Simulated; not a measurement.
# Ag2Te4Ga2, a composed functional: a self-consistent calculation at fixed positions

Program: an electronic-structure code (development build), plane waves with its own PAW datasets. The cell is a slab in vacuum. It was generated, and needn't be a real material.

## Input

Lengths are in Å, energies in eV and positions fractional. Keys for the starting density, mixing and convergence are left out.

```yaml
crystal:
  lattice:
    - [6.296063, 0.0, 0.0]
    - [3.288026, 6.755552, 0.0]
    - [0.0, 0.0, 22.15325832]
  atoms:
    - { symbol: Ag, position: [0.952618, 0.211872, 0.48030168] }
    - { symbol: Ag, position: [0.198138, 0.544449, 0.41621942] }
    - { symbol: Te, position: [0.035702, 0.488204, 0.50961828] }
    - { symbol: Te, position: [0.688986, 0.147482, 0.57720562] }
    - { symbol: Te, position: [0.653838, 0.236377, 0.38369074] }
    - { symbol: Te, position: [0.288561, 0.933424, 0.4438202] }
    - { symbol: Ga, position: [0.347271, 0.456877, 0.61630926] }
    - { symbol: Ga, position: [0.635003, 0.82333, 0.54442612] }
kpoints:
  mp_grid: { grid: [3, 3, 1], shift: [0.5, 0.5, 0.0] }
magnetization:
  spin_polarized: false
scf:
  occupations: { method: methfessel_paxton, width: 0.0319 }
  lower_state_search: "off"
hamiltonian:
  pseudopotentials: { kind: paw }
  xc: { exchange: b88, correlation: pbe }
efield:
  axis: 3
  dipole_correction: true
basis:
  ecutwfc: 420
```

## Result

- Free energy: -50804.3722 eV per cell, -6350.5465 eV per atom (its zero depends on the PAW datasets)
- Energy extrapolated to zero smearing: -50804.3723 eV per cell
- Valence electrons: 128
- k-points at the start of the run: 5
- Spin: not polarised

Electrons near each atom are the smooth valence density's integral over a sphere (radii in Å: Ag 1.40, Te 1.40, Ga 1.40). The spheres may overlap, only waves up to 11 Å⁻¹ are summed, and the values aren't ionic charges.

| Atom | Electrons |
|---|---|
| Ag 1 | 18.37 |
| Ag 2 | 18.03 |
| Te 3 | 14.28 |
| Te 4 | 14.17 |
| Te 5 | 13.95 |
| Te 6 | 14.09 |
| Ga 7 | 11.72 |
| Ga 8 | 11.67 |

Long-wave Fourier components of the smooth valence density, as its integral over the cell times exp(-iG·r), in electrons:

| h k l | d, Å | Re | Im |
|---|---|---|---|
| 0 0 1 | 22.153 | -113 | -7.37 |
| 0 0 2 | 11.077 | 75.9 | 12.0 |
| 0 0 3 | 7.384 | -31.8 | -12.7 |
| 0 1 0 | 6.756 | -10.0 | -25.5 |
| 0 1 1 | 6.462 | 4.59 | 20.3 |
| 0 1 -1 | 6.462 | 9.77 | 21.2 |
| 0 1 2 | 5.768 | 2.86 | -10.3 |
| 0 1 -2 | 5.768 | -3.49 | -8.91 |
| 1 1 0 | 5.752 | 7.15 | 19.2 |
| 1 0 0 | 5.661 | 4.36 | -4.14 |
| 1 1 1 | 5.567 | -7.16 | -17.9 |
| 1 1 -1 | 5.567 | 1.24 | -5.20 |
| 0 0 4 | 5.538 | -2.65 | 10.0 |
| 1 0 1 | 5.485 | -14.3 | -2.80 |

This state isn't known to be the ground state.
